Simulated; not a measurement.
# S2RuSc, PBE: a self-consistent calculation at fixed positions

Program: an electronic-structure code (development build), plane waves with its own PAW datasets. The cell is a known structure type with other elements put in, then strained and with its atoms displaced. It was generated, and needn't be a real material.

## Input

Lengths are in Å, energies in eV and positions fractional. Keys for the starting density, mixing and convergence are left out.

```yaml
crystal:
  lattice:
    - [1.878104, 3.283792, 0.042863]
    - [-1.941145, 3.320189, 0.018912]
    - [0.039122, 0.058257, 6.205325]
  atoms:
    - { symbol: S, position: [0.335397, 0.27218, 0.788946] }
    - { symbol: S, position: [0.709097, 0.67494, 0.207075] }
    - { symbol: Ru, position: [0.325329, 0.343096, 0.411054] }
    - { symbol: Sc, position: [0.060071, 0.990365, 0.038991] }
kpoints:
  mp_grid: { grid: [6, 5, 3], shift: [0.0, 0.5, 0.5] }
magnetization:
  spin_polarized: false
scf:
  occupations: { method: fermi_dirac }
  lower_state_search: "off"
hamiltonian:
  pseudopotentials: { kind: paw }
  xc: pbe
basis:
  ecutwfc: 420
```

## Result

- Free energy: -9821.1092 eV per cell, -2455.2773 eV per atom (its zero depends on the PAW datasets)
- Energy extrapolated to zero smearing: -9821.0408 eV per cell
- Valence electrons: 39
- k-points at the start of the run: 46
- Spin: not polarised

Electrons near each atom are the smooth valence density's integral over a sphere (radii in Å: S 1.32, Ru 1.40, Sc 1.40). The spheres may overlap, only waves up to 11 Å⁻¹ are summed, and the values aren't ionic charges.

| Atom | Electrons |
|---|---|
| S 1 | 5.41 |
| S 2 | 5.62 |
| Ru 3 | 14.92 |
| Sc 4 | 9.84 |

Long-wave Fourier components of the smooth valence density, as its integral over the cell times exp(-iG·r), in electrons:

| h k l | d, Å | Re | Im |
|---|---|---|---|
| 0 0 1 | 6.204 | -0.32 | -9.58 |
| 0 1 0 | 3.333 | -0.74 | -8.68 |
| 1 1 0 | 3.301 | -3.32 | 6.78 |
| 1 0 0 | 3.278 | -0.71 | -11.4 |
| 0 0 2 | 3.102 | 5.20 | 5.76 |
| 0 1 -1 | 2.938 | 9.54 | 5.01 |
| 1 1 1 | 2.937 | 9.42 | -8.00 |
| 0 1 1 | 2.934 | 10.5 | 9.00 |
| 1 0 1 | 2.923 | 8.05 | 5.21 |
| 1 1 -1 | 2.892 | 7.66 | -9.65 |
| 1 0 -1 | 2.874 | 9.25 | 4.65 |
| 1 1 2 | 2.282 | -2.86 | -3.96 |
| 1 0 2 | 2.276 | 9.60 | -9.55 |
| 0 1 -2 | 2.273 | -3.58 | 3.39 |

This state isn't known to be the ground state.
